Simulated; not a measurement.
# P8O20, r2SCAN: a self-consistent calculation at fixed positions

Program: an electronic-structure code (development build), plane waves with its own PAW datasets. The cell is disordered. It was generated, and needn't be a real material.

## Input

Lengths are in Å, energies in eV and positions fractional. Keys for the starting density, mixing and convergence are left out.

```yaml
crystal:
  lattice:
    - [6.930898, 0.444137, 0.465147]
    - [0.216796, 7.927343, -1.471495]
    - [0.26941, 2.107186, 6.226382]
  atoms:
    - { symbol: P, position: [0.887617, 0.598367, 0.351658] }
    - { symbol: P, position: [0.948005, 0.975417, 0.151092] }
    - { symbol: P, position: [0.43539, 0.321898, 0.555946] }
    - { symbol: P, position: [0.529707, 0.465539, 0.150919] }
    - { symbol: P, position: [0.963738, 0.206605, 0.795212] }
    - { symbol: P, position: [0.277753, 0.178988, 0.232088] }
    - { symbol: P, position: [0.054697, 0.733502, 0.703196] }
    - { symbol: P, position: [0.20857, 0.445641, 0.935092] }
    - { symbol: O, position: [0.612524, 0.937002, 0.066023] }
    - { symbol: O, position: [0.789559, 0.95796, 0.677321] }
    - { symbol: O, position: [0.125181, 0.71551, 0.063294] }
    - { symbol: O, position: [0.649048, 0.63136, 0.826402] }
    - { symbol: O, position: [0.669789, 0.180507, 0.124474] }
    - { symbol: O, position: [0.877768, 0.36996, 0.092315] }
    - { symbol: O, position: [0.976557, 0.294698, 0.41582] }
    - { symbol: O, position: [0.215385, 0.005124, 0.664505] }
    - { symbol: O, position: [0.104093, 0.452932, 0.593131] }
    - { symbol: O, position: [0.448539, 0.847737, 0.784555] }
    - { symbol: O, position: [0.823392, 0.739432, 0.01235] }
    - { symbol: O, position: [0.192948, 0.896842, 0.389925] }
    - { symbol: O, position: [0.653096, 0.781732, 0.534408] }
    - { symbol: O, position: [0.547076, 0.017418, 0.389496] }
    - { symbol: O, position: [0.639017, 0.34823, 0.828075] }
    - { symbol: O, position: [0.406245, 0.618342, 0.656509] }
    - { symbol: O, position: [0.244598, 0.596972, 0.333312] }
    - { symbol: O, position: [0.465361, 0.769508, 0.304856] }
    - { symbol: O, position: [0.305707, 0.916768, 0.07089] }
    - { symbol: O, position: [0.453834, 0.101515, 0.852988] }
kpoints:
  mp_grid: { grid: [3, 3, 3], shift: [0.0, 0.5, 0.5] }
magnetization:
  spin_polarized: false
scf:
  occupations: { method: fermi_dirac, width: 0.0262 }
  lower_state_search: "off"
hamiltonian:
  pseudopotentials: { kind: paw }
  xc: r2scan
basis:
  ecutwfc: 500
```

## Result

- Free energy: -17344.1108 eV per cell, -619.4325 eV per atom (its zero depends on the PAW datasets)
- Energy extrapolated to zero smearing: -17344.0811 eV per cell
- Valence electrons: 160
- k-points at the start of the run: 14
- Spin: not polarised

Electrons near each atom are the smooth valence density's integral over a sphere (radii in Å: P 1.39, O 0.95). The spheres may overlap, only waves up to 11 Å⁻¹ are summed, and the values aren't ionic charges.

| Atom | Electrons |
|---|---|
| P 1 | 3.55 |
| P 2 | 3.62 |
| P 3 | 3.63 |
| P 4 | 3.70 |
| P 5 | 3.61 |
| P 6 | 3.68 |
| P 7 | 3.57 |
| P 8 | 3.79 |
| O 9 | 5.13 |
| O 10 | 5.20 |
| O 11 | 5.29 |
| O 12 | 5.16 |
| O 13 | 5.23 |
| O 14 | 5.29 |
| O 15 | 5.26 |
| O 16 | 5.23 |
| O 17 | 5.33 |
| O 18 | 5.08 |
| O 19 | 5.25 |
| O 20 | 5.25 |
| O 21 | 5.15 |
| O 22 | 5.17 |
| O 23 | 5.26 |
| O 24 | 5.23 |
| O 25 | 5.26 |
| O 26 | 5.12 |
| O 27 | 5.19 |
| O 28 | 5.18 |

Long-wave Fourier components of the smooth valence density, as its integral over the cell times exp(-iG·r), in electrons:

| h k l | d, Å | Re | Im |
|---|---|---|---|
| 0 1 0 | 7.968 | 8.67 | 16.5 |
| 1 0 0 | 6.894 | -13.0 | -2.96 |
| 0 0 1 | 6.468 | 5.09 | 1.44 |
| 0 1 1 | 5.391 | 2.29 | -4.29 |
| 1 1 0 | 5.377 | -6.17 | -7.27 |
| 1 -1 0 | 5.064 | -19.4 | 7.56 |
| 1 0 1 | 5.013 | -6.74 | 6.47 |
| 0 1 -1 | 4.719 | 2.88 | -0.49 |
| 1 1 1 | 4.560 | 4.38 | 2.06 |
| 1 0 -1 | 4.468 | 0.53 | 18.7 |
| 1 -1 -1 | 3.990 | -6.66 | -29.6 |
| 1 -1 1 | 3.984 | -5.55 | -1.55 |
| 0 2 0 | 3.984 | -1.22 | 10.0 |
| 1 1 -1 | 3.810 | 0.52 | 5.96 |

This state isn't known to be the ground state.
